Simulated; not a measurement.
# In, r2SCAN: a self-consistent calculation at fixed positions

Program: an electronic-structure code (development build), plane waves with its own PAW datasets. The cell is a known structure type with other elements put in, at an estimated volume. It was generated, and needn't be a real material.

## Input

Lengths are in Å, energies in eV and positions fractional. Keys for the starting density, mixing and convergence are left out.

```yaml
crystal:
  lattice:
    - [-1.750155, 1.750155, 1.750155]
    - [1.750155, -1.750155, 1.750155]
    - [1.750155, 1.750155, -1.750155]
  atoms:
    - { symbol: In, position: [0.0, 0.0, 0.0] }
kpoints:
  mp_grid: { grid: [7, 7, 7], shift: [0.0, 0.0, 0.0] }
magnetization:
  spin_polarized: false
scf:
  occupations: { method: tetrahedron }
  lower_state_search: "off"
hamiltonian:
  pseudopotentials: { kind: paw }
  xc: r2scan
basis:
  ecutwfc: 500
```

## Result

- Free energy: -5611.5791 eV per cell, -5611.5791 eV per atom (its zero depends on the PAW datasets)
- Valence electrons: 13
- k-points at the start of the run: 20
- Spin: not polarised

Electrons near each atom are the smooth valence density's integral over a sphere (radii in Å: In 1.40). The spheres may overlap, only waves up to 11 Å⁻¹ are summed, and the values aren't ionic charges.

| Atom | Electrons |
|---|---|
| In 1 | 11.56 |

Long-wave Fourier components of the smooth valence density, as its integral over the cell times exp(-iG·r), in electrons:

| h k l | d, Å | Re | Im |
|---|---|---|---|
| 0 0 1 | 2.475 | 6.22 | 0.00 |
| 0 1 0 | 2.475 | 6.22 | 0.00 |
| 0 1 -1 | 2.475 | 6.22 | 0.00 |
| 1 0 0 | 2.475 | 6.22 | 0.00 |
| 1 0 -1 | 2.475 | 6.22 | 0.00 |
| 1 -1 0 | 2.475 | 6.22 | 0.00 |
| 1 1 -1 | 1.750 | 3.83 | 0.00 |
| 1 -1 1 | 1.750 | 3.83 | 0.00 |
| 1 -1 -1 | 1.750 | 3.83 | 0.00 |
| 0 1 1 | 1.429 | 2.54 | 0.00 |
| 0 1 -2 | 1.429 | 2.54 | 0.00 |
| 0 2 -1 | 1.429 | 2.54 | 0.00 |
| 1 0 1 | 1.429 | 2.54 | 0.00 |
| 1 0 -2 | 1.429 | 2.54 | 0.00 |

This state isn't known to be the ground state.
